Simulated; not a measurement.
# Pd5Cd2AlS, a composed functional: a self-consistent calculation at fixed positions

Program: an electronic-structure code (development build), plane waves with its own PAW datasets. The cell is a crystal's, with a point defect. It was generated, and needn't be a real material.

## Input

Lengths are in Å, energies in eV and positions fractional. Keys for the starting density, mixing and convergence are left out.

```yaml
crystal:
  lattice:
    - [-0.015005, 3.967471, 0.000731]
    - [3.970258, -0.015005, -0.006222]
    - [1.992643, 1.974468, -9.60343]
  atoms:
    - { symbol: Pd, position: [0.997481, 0.011612, 0.998409] }
    - { symbol: Cd, position: [0.182434, 0.183199, 0.632334] }
    - { symbol: Cd, position: [0.803879, 0.823057, 0.368464] }
    - { symbol: Pd, position: [0.605195, 0.084503, 0.820028] }
    - { symbol: Pd, position: [0.073153, 0.586352, 0.823172] }
    - { symbol: Pd, position: [0.405023, 0.908482, 0.182587] }
    - { symbol: Pd, position: [0.928396, 0.4228, 0.178515] }
    - { symbol: Al, position: [0.514506, 0.493773, 0.996112] }
    - { symbol: S, position: [0.58652, 0.721028, 0.668015] }
kpoints:
  mp_grid: { grid: [5, 5, 2], shift: [0.0, 0.5, 0.5] }
magnetization:
  spin_polarized: false
scf:
  occupations: { method: fermi_dirac }
  lower_state_search: "off"
hamiltonian:
  pseudopotentials: { kind: paw }
  xc: { exchange: r2scan, correlation: pbe }
total_charge: 1
basis:
  ecutwfc: 500
```

## Result

- Free energy: -52925.7186 eV per cell, -5880.6354 eV per atom (its zero depends on the PAW datasets)
- Energy extrapolated to zero smearing: -52925.6475 eV per cell
- Valence electrons: 138
- k-points at the start of the run: 25
- Spin: not polarised

Electrons near each atom are the smooth valence density's integral over a sphere (radii in Å: Pd 1.40, Cd 1.40, Al 1.40, S 1.32). The spheres may overlap, only waves up to 11 Å⁻¹ are summed, and the values aren't ionic charges.

| Atom | Electrons |
|---|---|
| Pd 1 | 17.58 |
| Cd 2 | 18.75 |
| Cd 3 | 18.68 |
| Pd 4 | 17.66 |
| Pd 5 | 17.69 |
| Pd 6 | 17.37 |
| Pd 7 | 17.38 |
| Al 8 | 2.28 |
| S 9 | 5.58 |

Long-wave Fourier components of the smooth valence density, as its integral over the cell times exp(-iG·r), in electrons:

| h k l | d, Å | Re | Im |
|---|---|---|---|
| 0 0 1 | 9.601 | 20.7 | 4.84 |
| 0 0 2 | 4.800 | -26.7 | -2.77 |
| 0 1 1 | 3.890 | 21.9 | -2.50 |
| 1 0 0 | 3.886 | 23.6 | 3.34 |
| 0 1 0 | 3.885 | 24.7 | 3.51 |
| 1 0 1 | 3.885 | 23.7 | -1.93 |
| 0 1 2 | 3.378 | -12.4 | -1.27 |
| 1 0 -1 | 3.373 | -7.30 | 0.27 |
| 1 0 2 | 3.372 | -16.2 | 0.97 |
| 0 1 -1 | 3.369 | -14.3 | -1.83 |
| 0 0 3 | 3.200 | -9.43 | 1.24 |
| 1 -1 0 | 2.817 | -5.62 | 4.97 |
| 1 1 1 | 2.796 | -4.57 | 1.60 |
| 0 1 3 | 2.765 | 32.4 | 0.15 |

This state isn't known to be the ground state.
